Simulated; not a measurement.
# Si2Ni2Er, r2SCAN: a self-consistent calculation at fixed positions

Program: an electronic-structure code (development build), plane waves with its own PAW datasets. The cell is a known structure type with other elements put in, then strained and with its atoms displaced. It was generated, and needn't be a real material.

## Input

Lengths are in Å, energies in eV and positions fractional. Keys for the starting density, mixing and convergence are left out.

```yaml
crystal:
  lattice:
    - [-0.017237, 3.890529, 0.014775]
    - [3.883134, -0.017237, -0.022258]
    - [1.959371, 1.919106, -4.564302]
  atoms:
    - { symbol: Si, position: [0.415771, 0.361499, 0.269779] }
    - { symbol: Si, position: [0.556318, 0.641198, 0.752603] }
    - { symbol: Ni, position: [0.70637, 0.312139, 0.484114] }
    - { symbol: Ni, position: [0.243829, 0.675804, 0.514275] }
    - { symbol: Er, position: [0.948392, 0.970191, 0.06486] }
kpoints:
  mp_grid: { grid: [5, 5, 4], shift: [0.0, 0.0, 0.5] }
magnetization:
  spin_polarized: false
scf:
  occupations: { method: fermi_dirac }
  lower_state_search: standard
hamiltonian:
  pseudopotentials: { kind: paw }
  xc: r2scan
basis:
  ecutwfc: 500
```

## Result

- Free energy: -25066.5326 eV per cell, -5013.3065 eV per atom (its zero depends on the PAW datasets)
- Energy extrapolated to zero smearing: -25066.3335 eV per cell
- Valence electrons: 66
- k-points at the start of the run: 50
- Spin: not polarised

Electrons near each atom are the smooth valence density's integral over a sphere (radii in Å: Si 1.40, Ni 1.38, Er 1.40). The spheres may overlap, only waves up to 11 Å⁻¹ are summed, and the values aren't ionic charges.

| Atom | Electrons |
|---|---|
| Si 1 | 4.92 |
| Si 2 | 4.09 |
| Ni 3 | 18.66 |
| Ni 4 | 18.53 |
| Er 5 | 20.16 |

Long-wave Fourier components of the smooth valence density, as its integral over the cell times exp(-iG·r), in electrons:

| h k l | d, Å | Re | Im |
|---|---|---|---|
| 0 0 1 | 4.560 | -15.3 | -7.30 |
| 1 0 0 | 3.588 | 8.79 | 4.36 |
| 0 1 1 | 3.587 | 23.0 | -2.91 |
| 1 0 1 | 3.569 | 21.0 | -0.34 |
| 0 1 0 | 3.558 | 1.40 | 2.54 |
| 1 -1 0 | 2.760 | -7.11 | -0.64 |
| 1 1 1 | 2.736 | -9.92 | -3.67 |
| 0 1 2 | 2.407 | 4.90 | -7.62 |
| 1 0 -1 | 2.404 | 10.1 | 8.32 |
| 1 0 2 | 2.387 | 4.35 | -7.05 |
| 0 1 -1 | 2.381 | 22.7 | 7.22 |
| 1 -1 -1 | 2.376 | 32.0 | 8.76 |
| 1 1 2 | 2.349 | 34.1 | 1.24 |
| 1 -1 1 | 2.347 | 29.9 | -0.87 |

This state isn't known to be the ground state.
